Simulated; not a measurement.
# EuS, PBE: a self-consistent calculation at fixed positions

Program: an electronic-structure code (development build), plane waves with its own PAW datasets. The cell matches entry 1010394 of the Crystallography Open Database, at 0.971 times its volume per atom.

## Input

Lengths are in Å, energies in eV and positions fractional. Keys for the starting density, mixing and convergence are left out.

```yaml
crystal:
  lattice:
    - [0.0, 2.949205, 2.949205]
    - [2.949205, 0.0, 2.949205]
    - [2.949205, 2.949205, 0.0]
  atoms:
    - { symbol: Eu, position: [0.0, 0.0, 0.0] }
    - { symbol: S, position: [0.5, 0.5, 0.5] }
kpoints:
  mp_grid: { grid: [5, 5, 5], shift: [0.0, 0.0, 0.0] }
magnetization:
  spin_polarized: false
scf:
  occupations: { method: fermi_dirac }
  lower_state_search: "off"
hamiltonian:
  pseudopotentials: { kind: paw }
  xc: pbe
basis:
  ecutwfc: 420
```

## Result

- Free energy: -9666.1936 eV per cell, -4833.0968 eV per atom (its zero depends on the PAW datasets)
- Energy extrapolated to zero smearing: -9665.7648 eV per cell
- Valence electrons: 23
- k-points at the start of the run: 10
- Spin: not polarised

Electrons near each atom are the smooth valence density's integral over a sphere (radii in Å: Eu 1.40, S 1.32). The spheres may overlap, only waves up to 11 Å⁻¹ are summed, and the values aren't ionic charges.

| Atom | Electrons |
|---|---|
| Eu 1 | 14.73 |
| S 2 | 5.36 |

Long-wave Fourier components of the smooth valence density, as its integral over the cell times exp(-iG·r), in electrons:

| h k l | d, Å | Re | Im |
|---|---|---|---|
| 1 1 1 | 3.405 | 7.46 | 0.00 |
| 0 0 1 | 3.405 | 7.46 | 0.00 |
| 0 1 0 | 3.405 | 7.46 | 0.00 |
| 1 0 0 | 3.405 | 7.46 | 0.00 |
| 0 1 1 | 2.949 | 12.1 | 0.00 |
| 1 0 1 | 2.949 | 12.1 | 0.00 |
| 1 1 0 | 2.949 | 12.1 | 0.00 |
| 0 1 -1 | 2.085 | 7.29 | 0.00 |
| 1 0 -1 | 2.085 | 7.29 | 0.00 |
| 1 1 2 | 2.085 | 7.29 | 0.00 |
| 1 2 1 | 2.085 | 7.29 | 0.00 |
| 1 -1 0 | 2.085 | 7.29 | 0.00 |
| 2 1 1 | 2.085 | 7.29 | 0.00 |
| 0 1 2 | 1.778 | 4.50 | 0.00 |

This state isn't known to be the ground state.
